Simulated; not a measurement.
# Pr4Mg8, a composed functional: a self-consistent calculation at fixed positions

Program: an electronic-structure code (development build), plane waves with its own PAW datasets. The cell is disordered. It was generated, and needn't be a real material.

## Input

Lengths are in Å, energies in eV and positions fractional. Keys for the starting density, mixing and convergence are left out.

```yaml
crystal:
  lattice:
    - [6.615944, -0.296379, 0.603719]
    - [0.339791, 7.928498, 0.651353]
    - [-0.415822, 1.359753, 7.657096]
  atoms:
    - { symbol: Pr, position: [0.474786, 0.938354, 0.708357] }
    - { symbol: Pr, position: [0.212275, 0.680018, 0.140451] }
    - { symbol: Pr, position: [0.893726, 0.281413, 0.230136] }
    - { symbol: Pr, position: [0.193847, 0.526903, 0.723626] }
    - { symbol: Mg, position: [0.131297, 0.099127, 0.941324] }
    - { symbol: Mg, position: [0.514439, 0.950741, 0.276864] }
    - { symbol: Mg, position: [0.82831, 0.696492, 0.424736] }
    - { symbol: Mg, position: [0.701003, 0.551781, 0.828734] }
    - { symbol: Mg, position: [0.834756, 0.259147, 0.662726] }
    - { symbol: Mg, position: [0.430068, 0.337718, 0.442507] }
    - { symbol: Mg, position: [0.428774, 0.306455, 0.076268] }
    - { symbol: Mg, position: [0.974263, 0.90594, 0.680733] }
kpoints:
  mp_grid: { grid: [3, 3, 3], shift: [0.0, 0.0, 0.5] }
magnetization:
  spin_polarized: false
scf:
  occupations: { method: methfessel_paxton, width: 0.0436 }
  lower_state_search: "off"
hamiltonian:
  pseudopotentials: { kind: paw }
  xc:
    exchange: { pbe: { weight: 1.0, kappa: 0.842, mu: 0.1104 } }
    correlation: pbe
basis:
  ecutwfc: 420
```

## Result

- Free energy: -42519.8334 eV per cell, -3543.3195 eV per atom (its zero depends on the PAW datasets)
- Energy extrapolated to zero smearing: -42519.8328 eV per cell
- Valence electrons: 132
- k-points at the start of the run: 14
- Spin: not polarised

Electrons near each atom are the smooth valence density's integral over a sphere (radii in Å: Pr 1.40, Mg 1.40). The spheres may overlap, only waves up to 11 Å⁻¹ are summed, and the values aren't ionic charges.

| Atom | Electrons |
|---|---|
| Pr 1 | 10.36 |
| Pr 2 | 10.34 |
| Pr 3 | 10.31 |
| Pr 4 | 10.37 |
| Mg 5 | 8.89 |
| Mg 6 | 8.81 |
| Mg 7 | 8.78 |
| Mg 8 | 8.86 |
| Mg 9 | 8.87 |
| Mg 10 | 8.83 |
| Mg 11 | 8.92 |
| Mg 12 | 8.87 |

Long-wave Fourier components of the smooth valence density, as its integral over the cell times exp(-iG·r), in electrons:

| h k l | d, Å | Re | Im |
|---|---|---|---|
| 0 1 0 | 7.705 | -4.04 | -6.33 |
| 0 0 1 | 7.534 | -2.21 | 9.05 |
| 1 0 0 | 6.647 | -0.13 | -3.11 |
| 0 1 1 | 6.228 | -7.05 | -3.83 |
| 1 0 1 | 5.055 | -1.78 | -6.79 |
| 1 -1 0 | 5.037 | -4.88 | -3.91 |
| 1 1 0 | 5.029 | -0.63 | 2.41 |
| 1 0 -1 | 4.917 | 3.24 | -25.8 |
| 0 1 -1 | 4.814 | 4.09 | -7.42 |
| 1 1 1 | 4.595 | 15.9 | -4.95 |
| 1 -1 -1 | 4.497 | 2.31 | -9.29 |
| 1 -1 1 | 3.935 | 2.88 | 6.67 |
| 1 1 -1 | 3.865 | 0.30 | -17.0 |
| 0 2 0 | 3.853 | -4.60 | 7.64 |

This state isn't known to be the ground state.
